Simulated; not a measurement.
# Tm2Te2, r2SCAN: a self-consistent calculation at fixed positions

Program: an electronic-structure code (development build), plane waves with its own PAW datasets. The cell is a known structure type with other elements put in, at an estimated volume. It was generated, and needn't be a real material.

## Input

Lengths are in Å, energies in eV and positions fractional. Keys for the starting density, mixing and convergence are left out.

```yaml
crystal:
  lattice:
    - [6.41937234, 3.20968617, 3.20968617]
    - [3.20968617, 6.41937234, 3.20968617]
    - [3.20968617, 3.20968617, 6.41937234]
  atoms:
    - { symbol: Tm, position: [0.0, 0.0, 0.0], spin: 1.0 }
    - { symbol: Tm, position: [0.5, 0.5, 0.5], spin: -1.0 }
    - { symbol: Te, position: [0.25, 0.25, 0.25] }
    - { symbol: Te, position: [0.75, 0.75, 0.75] }
kpoints:
  mp_grid: { grid: [5, 5, 5], shift: [0.5, 0.5, 0.5] }
magnetization:
  spin_polarized: true
scf:
  occupations: { method: fermi_dirac }
hamiltonian:
  pseudopotentials: { kind: paw }
  xc: r2scan
basis:
  ecutwfc: 500
```

## Result

- Free energy: -39842.3726 eV per cell, -9960.5931 eV per atom (its zero depends on the PAW datasets)
- Energy extrapolated to zero smearing: -39842.3021 eV per cell
- Valence electrons: 78
- k-points at the start of the run: 19
- Spin: collinear
- Total spin moment of the cell: about 0.0 μB

Electrons near each atom are the smooth valence density's integral over a sphere (radii in Å: Tm 1.40, Te 1.40). The spheres may overlap, only waves up to 11 Å⁻¹ are summed, and the values aren't ionic charges. The spin moments are the program's own, from other spheres that don't overlap.

| Atom | Electrons | Spin moment, μB |
|---|---|---|
| Tm 1 | 20.73 | 1.22 |
| Tm 2 | 20.73 | -1.22 |
| Te 3 | 14.28 | 0.00 |
| Te 4 | 14.28 | 0.00 |

Long-wave Fourier components of the smooth valence density, as its integral over the cell times exp(-iG·r), in electrons:

| h k l | d, Å | Re | Im |
|---|---|---|---|
| 0 1 1 | 3.706 | 12.8 | 0.00 |
| 1 0 1 | 3.706 | 12.8 | 0.00 |
| 1 1 0 | 3.706 | 12.8 | 0.00 |
| 2 2 2 | 3.706 | 12.8 | 0.00 |
| 1 1 2 | 3.210 | 52.7 | 0.00 |
| 1 2 1 | 3.210 | 52.7 | 0.00 |
| 2 1 1 | 3.210 | 52.7 | 0.00 |
| 0 1 -1 | 2.270 | 40.2 | 0.00 |
| 2 3 3 | 2.270 | 40.2 | 0.00 |
| 1 0 -1 | 2.270 | 40.2 | 0.00 |
| 1 -1 0 | 2.270 | 40.2 | 0.00 |
| 3 2 3 | 2.270 | 40.2 | 0.00 |
| 3 3 2 | 2.270 | 40.2 | 0.00 |
| 0 2 0 | 1.935 | 11.5 | 0.00 |

This state isn't known to be the ground state. An open f shell has many self-consistent states, and a run often ends in a higher one.
